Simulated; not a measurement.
# SrNiTe6, PBE: a self-consistent calculation at fixed positions

Program: an electronic-structure code (development build), plane waves with its own PAW datasets. The cell is a known structure type with other elements put in, at an estimated volume. It was generated, and needn't be a real material.

## Input

Lengths are in Å, energies in eV and positions fractional. Keys for the starting density, mixing and convergence are left out.

```yaml
crystal:
  lattice:
    - [4.636334, 2.676792, 2.908254]
    - [-4.636334, 2.676792, 2.908254]
    - [0.0, -5.353583, 2.908254]
  atoms:
    - { symbol: Sr, position: [0.5, 0.5, 0.5] }
    - { symbol: Ni, position: [0.0, 0.0, 0.0] }
    - { symbol: Te, position: [0.276, 0.916, 0.276] }
    - { symbol: Te, position: [0.276, 0.276, 0.916] }
    - { symbol: Te, position: [0.916, 0.276, 0.276] }
    - { symbol: Te, position: [0.724, 0.084, 0.724] }
    - { symbol: Te, position: [0.084, 0.724, 0.724] }
    - { symbol: Te, position: [0.724, 0.724, 0.084] }
kpoints:
  mp_grid: { grid: [3, 3, 3], shift: [0.5, 0.5, 0.5] }
magnetization:
  spin_polarized: false
scf:
  occupations: { method: cold, width: 0.0213 }
  lower_state_search: "off"
hamiltonian:
  pseudopotentials: { kind: paw }
  xc: pbe
basis:
  ecutwfc: 420
```

## Result

- Free energy: -51264.5773 eV per cell, -6408.0722 eV per atom (its zero depends on the PAW datasets)
- Energy extrapolated to zero smearing: -51264.5769 eV per cell
- Valence electrons: 124
- k-points at the start of the run: 6
- Spin: not polarised

Electrons near each atom are the smooth valence density's integral over a sphere (radii in Å: Sr 1.40, Ni 1.38, Te 1.40). The spheres may overlap, only waves up to 11 Å⁻¹ are summed, and the values aren't ionic charges.

| Atom | Electrons |
|---|---|
| Sr 1 | 8.02 |
| Ni 2 | 18.77 |
| Te 3 | 14.10 |
| Te 4 | 14.10 |
| Te 5 | 14.10 |
| Te 6 | 14.10 |
| Te 7 | 14.10 |
| Te 8 | 14.10 |

Long-wave Fourier components of the smooth valence density, as its integral over the cell times exp(-iG·r), in electrons:

| h k l | d, Å | Re | Im |
|---|---|---|---|
| 0 1 0 | 5.909 | 23.5 | 0.00 |
| 0 0 1 | 5.909 | 23.5 | 0.00 |
| 1 0 0 | 5.909 | 23.5 | 0.00 |
| 0 1 -1 | 4.636 | 15.7 | 0.00 |
| 1 0 -1 | 4.636 | 15.7 | 0.00 |
| 1 -1 0 | 4.636 | 15.7 | 0.00 |
| 0 1 1 | 3.833 | 15.5 | 0.00 |
| 1 0 1 | 3.833 | 15.5 | 0.00 |
| 1 1 0 | 3.833 | 15.5 | 0.00 |
| 1 1 -1 | 3.647 | 32.4 | 0.00 |
| 1 -1 1 | 3.647 | 32.4 | 0.00 |
| 1 -1 -1 | 3.647 | 32.4 | 0.00 |
| 0 2 0 | 2.954 | -7.98 | 0.00 |
| 0 0 2 | 2.954 | -7.98 | 0.00 |

This state isn't known to be the ground state.
